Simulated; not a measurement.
# PHoS4Zn, PBE: a self-consistent calculation at fixed positions

Program: an electronic-structure code (development build), plane waves with its own PAW datasets. The cell is a crystal's, with a point defect. It was generated, and needn't be a real material.

## Input

Lengths are in Å, energies in eV and positions fractional. Keys for the starting density, mixing and convergence are left out.

```yaml
crystal:
  lattice:
    - [-0.015558, 5.994892, -0.019764]
    - [5.964111, -0.015558, 0.008003]
    - [2.96806, 3.005019, -4.674001]
  atoms:
    - { symbol: P, position: [0.735617, 0.267108, 0.499157] }
    - { symbol: Ho, position: [0.52345, 0.51884, 0.975267] }
    - { symbol: S, position: [0.418937, 0.951496, 0.717568] }
    - { symbol: S, position: [0.069097, 0.127355, 0.283533] }
    - { symbol: S, position: [0.852984, 0.350539, 0.723644] }
    - { symbol: S, position: [0.63719, 0.573478, 0.283188] }
    - { symbol: Zn, position: [0.993486, 0.002754, 0.009045] }
kpoints:
  mp_grid: { grid: [4, 4, 4], shift: [0.0, 0.5, 0.0] }
magnetization:
  spin_polarized: false
scf:
  occupations: { method: fermi_dirac }
  lower_state_search: "off"
hamiltonian:
  pseudopotentials: { kind: paw }
  xc: pbe
basis:
  ecutwfc: 420
```

## Result

- Free energy: -19003.7751 eV per cell, -2714.8250 eV per atom (its zero depends on the PAW datasets)
- Energy extrapolated to zero smearing: -19003.4196 eV per cell
- Valence electrons: 62
- k-points at the start of the run: 32
- Spin: not polarised

Electrons near each atom are the smooth valence density's integral over a sphere (radii in Å: P 1.39, Ho 1.40, S 1.32, Zn 1.40). The spheres may overlap, only waves up to 11 Å⁻¹ are summed, and the values aren't ionic charges.

| Atom | Electrons |
|---|---|
| P 1 | 5.47 |
| Ho 2 | 19.21 |
| S 3 | 5.58 |
| S 4 | 5.38 |
| S 5 | 5.57 |
| S 6 | 5.62 |
| Zn 7 | 11.13 |

Long-wave Fourier components of the smooth valence density, as its integral over the cell times exp(-iG·r), in electrons:

| h k l | d, Å | Re | Im |
|---|---|---|---|
| 1 0 1 | 5.059 | -6.75 | -6.36 |
| 0 1 0 | 5.032 | -6.66 | -4.95 |
| 1 0 0 | 5.029 | -7.35 | 9.17 |
| 0 1 1 | 5.020 | -6.07 | 4.85 |
| 0 0 1 | 4.668 | 20.4 | 2.06 |
| 1 -1 0 | 4.239 | 22.8 | -1.39 |
| 1 1 1 | 4.217 | 22.2 | -3.12 |
| 1 -1 1 | 3.148 | 24.8 | -8.53 |
| 1 1 2 | 3.134 | 24.4 | 10.5 |
| 1 -1 -1 | 3.128 | 23.6 | 9.54 |
| 1 1 0 | 3.125 | 24.4 | -13.8 |
| 2 0 1 | 2.997 | 13.9 | -1.93 |
| 0 2 1 | 2.982 | 14.4 | -2.10 |
| 1 0 2 | 2.769 | -5.09 | -2.33 |

This state isn't known to be the ground state.
